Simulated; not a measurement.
# FeO3Nd, PBE: a self-consistent calculation at fixed positions

Program: an electronic-structure code (development build), plane waves with its own PAW datasets. The cell is a known structure type with other elements put in, then strained and with its atoms displaced. It was generated, and needn't be a real material.

## Input

Lengths are in Å, energies in eV and positions fractional. Keys for the starting density, mixing and convergence are left out.

```yaml
crystal:
  lattice:
    - [3.892551, -0.030632, 0.024613]
    - [-0.030632, 3.9914, -0.004091]
    - [0.024613, -0.004091, 3.839209]
  atoms:
    - { symbol: Fe, position: [0.469107, 0.505465, 0.475609] }
    - { symbol: O, position: [0.470545, 0.49261, 0.983382] }
    - { symbol: O, position: [0.026244, 0.500903, 0.481748] }
    - { symbol: O, position: [0.536056, 0.029153, 0.516776] }
    - { symbol: Nd, position: [0.017048, 0.999225, 0.018674] }
kpoints:
  mp_grid: { grid: [5, 5, 5], shift: [0.0, 0.0, 0.5] }
magnetization:
  spin_polarized: false
scf:
  occupations: { method: fermi_dirac }
  lower_state_search: "off"
hamiltonian:
  pseudopotentials: { kind: paw }
  xc: pbe
basis:
  ecutwfc: 420
```

## Result

- Free energy: -13514.8524 eV per cell, -2702.9705 eV per atom (its zero depends on the PAW datasets)
- Energy extrapolated to zero smearing: -13514.5110 eV per cell
- Valence electrons: 48
- k-points at the start of the run: 63
- Spin: not polarised

Electrons near each atom are the smooth valence density's integral over a sphere (radii in Å: Fe 1.40, O 0.95, Nd 1.40). The spheres may overlap, only waves up to 11 Å⁻¹ are summed, and the values aren't ionic charges.

| Atom | Electrons |
|---|---|
| Fe 1 | 16.91 |
| O 2 | 5.66 |
| O 3 | 5.71 |
| O 4 | 5.62 |
| Nd 5 | 11.36 |

Long-wave Fourier components of the smooth valence density, as the integral over the cell of the density times exp(-iG·r), in electrons:

| h k l | d, Å | Re | Im |
|---|---|---|---|
| 0 1 0 | 3.991 | -9.39 | -0.66 |
| 1 0 0 | 3.892 | -9.02 | -4.02 |
| 0 0 1 | 3.839 | -9.20 | -2.46 |
| 1 -1 0 | 2.808 | 12.3 | 3.29 |
| 0 1 -1 | 2.769 | 12.2 | -1.24 |
| 1 1 0 | 2.765 | 12.5 | 4.54 |
| 0 1 1 | 2.764 | 12.5 | 1.66 |
| 1 0 1 | 2.751 | 11.5 | -0.01 |
| 1 0 -1 | 2.716 | 12.3 | 0.81 |
| 1 -1 1 | 2.278 | 5.89 | -4.37 |
| 1 -1 -1 | 2.255 | 5.21 | -1.31 |
| 1 1 1 | 2.252 | 5.03 | -4.59 |
| 1 1 -1 | 2.236 | 4.88 | -1.60 |
| 0 2 0 | 1.996 | 20.2 | -1.37 |

This state isn't known to be the ground state. Spin polarisation was switched off, and a magnetic state may lie much lower.
